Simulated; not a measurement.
# Ba2Zn2P2Se8, PBE: a self-consistent calculation at fixed positions

Program: an electronic-structure code (development build), plane waves with its own PAW datasets. The cell is a known structure type with other elements put in, then strained and with its atoms displaced. It was generated, and needn't be a real material.

## Input

Lengths are in Å, energies in eV and positions fractional. Keys for the starting density, mixing and convergence are left out.

```yaml
crystal:
  lattice:
    - [-10.589189, 0.046919, -0.000609]
    - [0.023178, -5.280186, 3.217956]
    - [-0.022816, 5.353027, 3.338178]
  atoms:
    - { symbol: Ba, position: [0.00545, 0.987717, 0.999713] }
    - { symbol: Ba, position: [0.492981, 0.013883, 0.008999] }
    - { symbol: Zn, position: [0.752722, 0.626961, 0.299755] }
    - { symbol: Zn, position: [0.258381, 0.288269, 0.644491] }
    - { symbol: P, position: [0.757468, 0.233138, 0.70637] }
    - { symbol: P, position: [0.250473, 0.707969, 0.265202] }
    - { symbol: Se, position: [0.413044, 0.931905, 0.440128] }
    - { symbol: Se, position: [0.603182, 0.458479, 0.906806] }
    - { symbol: Se, position: [0.086309, 0.910089, 0.453643] }
    - { symbol: Se, position: [0.9122, 0.433969, 0.931586] }
    - { symbol: Se, position: [0.752297, 0.876556, 0.706424] }
    - { symbol: Se, position: [0.244518, 0.692655, 0.91097] }
    - { symbol: Se, position: [0.752565, 0.225189, 0.321733] }
    - { symbol: Se, position: [0.258024, 0.320522, 0.209431] }
kpoints:
  mp_grid: { grid: [2, 3, 3], shift: [0.0, 0.5, 0.5] }
magnetization:
  spin_polarized: false
scf:
  occupations: { method: fermi_dirac }
  lower_state_search: "off"
hamiltonian:
  pseudopotentials: { kind: paw }
  xc: pbe
basis:
  ecutwfc: 420
```

## Result

- Free energy: -63809.5282 eV per cell, -4557.8234 eV per atom (its zero depends on the PAW datasets)
- Energy extrapolated to zero smearing: -63809.4530 eV per cell
- Valence electrons: 182
- k-points at the start of the run: 10
- Spin: not polarised

Electrons near each atom are the smooth valence density's integral over a sphere (radii in Å: Ba 1.40, Zn 1.40, P 1.39, Se 1.40). The spheres may overlap, only waves up to 11 Å⁻¹ are summed, and the values aren't ionic charges.

| Atom | Electrons |
|---|---|
| Ba 1 | 7.43 |
| Ba 2 | 7.42 |
| Zn 3 | 11.18 |
| Zn 4 | 11.12 |
| P 5 | 5.08 |
| P 6 | 5.18 |
| Se 7 | 15.19 |
| Se 8 | 15.17 |
| Se 9 | 15.17 |
| Se 10 | 15.20 |
| Se 11 | 15.22 |
| Se 12 | 15.28 |
| Se 13 | 15.05 |
| Se 14 | 15.12 |

Long-wave Fourier components of the smooth valence density, as its integral over the cell times exp(-iG·r), in electrons:

| h k l | d, Å | Re | Im |
|---|---|---|---|
| 1 0 0 | 10.589 | 0.90 | 0.81 |
| 0 0 1 | 5.636 | 6.47 | -3.15 |
| 0 1 0 | 5.524 | 2.79 | -2.54 |
| 0 1 -1 | 5.316 | -27.4 | -0.76 |
| 2 0 0 | 5.294 | -47.0 | 2.29 |
| 1 0 1 | 4.984 | -6.20 | 4.78 |
| 1 0 -1 | 4.966 | 9.15 | 3.56 |
| 1 -1 0 | 4.908 | -5.80 | -10.5 |
| 1 1 0 | 4.888 | 4.73 | -6.38 |
| 1 -1 1 | 4.767 | -19.9 | 9.27 |
| 1 1 -1 | 4.734 | 18.0 | -0.41 |
| 2 0 1 | 3.868 | 15.6 | 5.58 |
| 2 0 -1 | 3.850 | 7.68 | -7.50 |
| 2 -1 0 | 3.832 | 13.7 | -6.02 |

This state isn't known to be the ground state.
